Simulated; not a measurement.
# Bi4Cm4, PBEsol: a self-consistent calculation at fixed positions

Program: an electronic-structure code (development build), plane waves with its own PAW datasets. The cell is disordered. It was generated, and needn't be a real material.

## Input

Lengths are in Å, energies in eV and positions fractional. Keys for the starting density, mixing and convergence are left out.

```yaml
crystal:
  lattice:
    - [6.393506, 0.517609, -0.003474]
    - [-1.745302, 6.741824, 0.419957]
    - [1.354702, 0.427129, 6.419216]
  atoms:
    - { symbol: Bi, position: [0.38513, 0.489288, 0.880297] }
    - { symbol: Bi, position: [0.577615, 0.607482, 0.286924] }
    - { symbol: Bi, position: [0.120185, 0.82324, 0.114467] }
    - { symbol: Bi, position: [0.17851, 0.738523, 0.579452] }
    - { symbol: Cm, position: [0.753538, 0.895037, 0.841606] }
    - { symbol: Cm, position: [0.510338, 0.166455, 0.536401] }
    - { symbol: Cm, position: [0.073873, 0.330895, 0.35712] }
    - { symbol: Cm, position: [0.855775, 0.381913, 0.922504] }
kpoints:
  mp_grid: { grid: [3, 3, 3], shift: [0.0, 0.0, 0.5] }
magnetization:
  spin_polarized: false
scf:
  occupations: { method: fermi_dirac }
  lower_state_search: "off"
hamiltonian:
  pseudopotentials: { kind: paw }
  xc: pbesol
basis:
  ecutwfc: 420
```

## Result

- Free energy: -112925.8630 eV per cell, -14115.7329 eV per atom (its zero depends on the PAW datasets)
- Energy extrapolated to zero smearing: -112924.4907 eV per cell
- Valence electrons: 132
- k-points at the start of the run: 14
- Spin: not polarised

Electrons near each atom are the smooth valence density's integral over a sphere (radii in Å: Bi 1.40, Cm 1.40). The spheres may overlap, only waves up to 11 Å⁻¹ are summed, and the values aren't ionic charges.

| Atom | Electrons |
|---|---|
| Bi 1 | 12.91 |
| Bi 2 | 12.86 |
| Bi 3 | 12.78 |
| Bi 4 | 12.91 |
| Cm 5 | 15.47 |
| Cm 6 | 15.46 |
| Cm 7 | 15.46 |
| Cm 8 | 15.48 |

Long-wave Fourier components of the smooth valence density, as its integral over the cell times exp(-iG·r), in electrons:

| h k l | d, Å | Re | Im |
|---|---|---|---|
| 0 1 0 | 6.832 | -17.3 | 3.85 |
| 0 0 1 | 6.389 | 2.23 | 5.50 |
| 1 0 0 | 6.156 | 2.16 | -1.23 |
| 1 -1 0 | 5.081 | -6.89 | 4.68 |
| 1 0 1 | 5.038 | -0.11 | 8.86 |
| 0 1 1 | 4.946 | -7.89 | 19.4 |
| 0 1 -1 | 4.429 | -6.40 | 2.50 |
| 1 -1 1 | 4.196 | 8.33 | -1.46 |
| 1 1 0 | 4.193 | 7.99 | 8.46 |
| 1 0 -1 | 4.004 | 20.3 | 21.4 |
| 1 1 1 | 3.927 | -12.3 | -6.14 |
| 1 -1 -1 | 3.788 | 11.9 | 12.4 |
| 0 2 0 | 3.416 | -10.9 | 19.5 |
| 1 -2 0 | 3.263 | -9.19 | -22.7 |

This state isn't known to be the ground state.
